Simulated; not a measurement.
# SmS2Rb, r2SCAN0: a self-consistent calculation at fixed positions

Program: an electronic-structure code (development build), plane waves with its own PAW datasets. The cell matches entry 4030794 of the Crystallography Open Database, at 1.034 times its volume per atom.

## Input

Lengths are in Å, energies in eV and positions fractional. Keys for the starting density, mixing and convergence are left out.

```yaml
crystal:
  lattice:
    - [2.09456, 3.627881, 0.0]
    - [-2.09456, 3.627881, 0.0]
    - [0.0, -2.418587, 7.711569]
  atoms:
    - { symbol: Sm, position: [0.5, 0.5, 0.5], spin: 5.0 }
    - { symbol: S, position: [0.2321, 0.2321, 0.6963] }
    - { symbol: S, position: [0.7679, 0.7679, 0.3037] }
    - { symbol: Rb, position: [0.0, 0.0, 0.0] }
kpoints:
  mp_grid: { grid: [3, 3, 1], shift: [0, 0, 0] }
magnetization:
  spin_polarized: true
scf:
  occupations: { method: gaussian, width: 0.0304 }
hamiltonian:
  pseudopotentials: { kind: paw }
  xc: r2scan0
basis:
  ecutwfc: 500
```

## Result

The hybrid ran on the mesh above. Its free energy and density were then corrected to a 5×5×3 mesh, by adding the change that an r2SCAN run showed between the two meshes.

- Free energy: -13353.2354 eV per cell, -3338.3088 eV per atom (its zero depends on the PAW datasets)
- Valence electrons: 37
- Spin: collinear
- Total spin moment of the cell: about 5.0 μB

Electrons near each atom are the smooth valence density's integral over a sphere (radii in Å: Sm 1.40, S 1.32, Rb 1.40). The spheres may overlap, only waves up to 11 Å⁻¹ are summed, and the values aren't ionic charges. The spin moments are the program's own, from other spheres that don't overlap.

| Atom | Electrons | Spin moment, μB |
|---|---|---|
| Sm 1 | 13.43 | 5.04 |
| S 2 | 5.39 | -0.05 |
| S 3 | 5.39 | -0.05 |
| Rb 4 | 7.47 | 0.00 |

Long-wave Fourier components of the smooth valence density, as its integral over the cell times exp(-iG·r), in electrons:

| h k l | d, Å | Re | Im |
|---|---|---|---|
| 0 0 1 | 7.712 | -10.0 | 0.00 |
| 0 0 2 | 3.856 | 9.86 | 0.00 |
| 1 1 -1 | 3.584 | -3.98 | 0.00 |
| 0 1 0 | 3.584 | -3.98 | 0.00 |
| 1 0 0 | 3.584 | -3.98 | 0.00 |
| 0 1 -1 | 3.462 | 8.00 | 0.00 |
| 1 0 -1 | 3.462 | 8.00 | 0.00 |
| 1 1 0 | 3.462 | 8.01 | 0.00 |
| 0 1 1 | 3.073 | 18.1 | 0.00 |
| 1 0 1 | 3.073 | 18.1 | 0.00 |
| 1 1 -2 | 3.073 | 18.1 | 0.00 |
| 0 1 -2 | 2.855 | -1.63 | 0.00 |
| 1 0 -2 | 2.855 | -1.61 | 0.00 |
| 1 1 1 | 2.855 | -1.62 | 0.00 |

This state isn't known to be the ground state. A hybrid can settle in a wrong state on a partly filled d or f shell, so these values are doubtful.
